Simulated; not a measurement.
# Co2Cl4Cs2Pd, a composed functional: a self-consistent calculation at fixed positions

Program: an electronic-structure code (development build), plane waves with its own PAW datasets. The cell is a known structure type with other elements put in, at an estimated volume. It was generated, and needn't be a real material.

## Input

Lengths are in Å, energies in eV and positions fractional. Keys for the starting density, mixing and convergence are left out.

```yaml
crystal:
  lattice:
    - [-3.76685, 3.76685, 4.157337]
    - [3.76685, -3.76685, 4.157337]
    - [3.76685, 3.76685, -4.157337]
  atoms:
    - { symbol: Co, position: [0.34743, 0.34743, 0.0] }
    - { symbol: Co, position: [0.65257, 0.65257, 0.0] }
    - { symbol: Cl, position: [0.1997, 0.1997, 0.3994] }
    - { symbol: Cl, position: [0.1997, 0.8003, 0.0] }
    - { symbol: Cl, position: [0.8003, 0.8003, 0.6006] }
    - { symbol: Cl, position: [0.8003, 0.1997, 0.0] }
    - { symbol: Cs, position: [0.75, 0.25, 0.5] }
    - { symbol: Cs, position: [0.25, 0.75, 0.5] }
    - { symbol: Pd, position: [0.0, 0.0, 0.0] }
kpoints:
  mp_grid: { grid: [2, 2, 2], shift: [0, 0, 0] }
magnetization:
  spin_polarized: false
scf:
  occupations: { method: fermi_dirac, width: 0.0327 }
hamiltonian:
  pseudopotentials: { kind: paw }
  xc:
    exchange: hjs_pbesol
    correlation: pbesol
    exx: { coeff: 0.306, omega: 0.299 }
basis:
  ecutwfc: 420
```

## Result

The hybrid ran on the mesh above. Its free energy and density were then corrected to a 3×3×4 mesh, by adding the change that a PBEsol run showed between the two meshes.

- Free energy: -32647.0801 eV per cell, -3627.4533 eV per atom (its zero depends on the PAW datasets)
- Valence electrons: 98
- k-points at the start of the run: 4
- Spin: not polarised

Electrons near each atom are the smooth valence density's integral over a sphere (radii in Å: Co 1.39, Cl 1.28, Cs 1.40, Pd 1.40). The spheres may overlap, only waves up to 11 Å⁻¹ are summed, and the values aren't ionic charges.

| Atom | Electrons |
|---|---|
| Co 1 | 15.94 |
| Co 2 | 15.94 |
| Cl 3 | 6.41 |
| Cl 4 | 6.41 |
| Cl 5 | 6.41 |
| Cl 6 | 6.41 |
| Cs 7 | 6.69 |
| Cs 8 | 6.69 |
| Pd 9 | 18.21 |

Long-wave Fourier components of the smooth valence density, as its integral over the cell times exp(-iG·r), in electrons:

| h k l | d, Å | Re | Im |
|---|---|---|---|
| 0 1 0 | 5.583 | 4.98 | 0.00 |
| 0 1 -1 | 5.583 | 4.98 | 0.00 |
| 1 0 0 | 5.583 | 4.98 | 0.00 |
| 1 0 -1 | 5.583 | 4.98 | 0.00 |
| 0 0 1 | 5.327 | 35.9 | 0.00 |
| 1 -1 0 | 5.327 | 35.9 | 0.00 |
| 1 1 -1 | 4.157 | 14.6 | 0.00 |
| 1 -1 1 | 3.767 | 35.0 | 0.00 |
| 1 -1 -1 | 3.767 | 35.0 | 0.00 |
| 0 2 -1 | 3.277 | 12.2 | 0.00 |
| 1 1 0 | 3.277 | 12.2 | 0.00 |
| 1 1 -2 | 3.277 | 12.2 | 0.00 |
| 2 0 -1 | 3.277 | 12.2 | 0.00 |
| 0 1 1 | 3.123 | -6.64 | 0.00 |

This state isn't known to be the ground state.
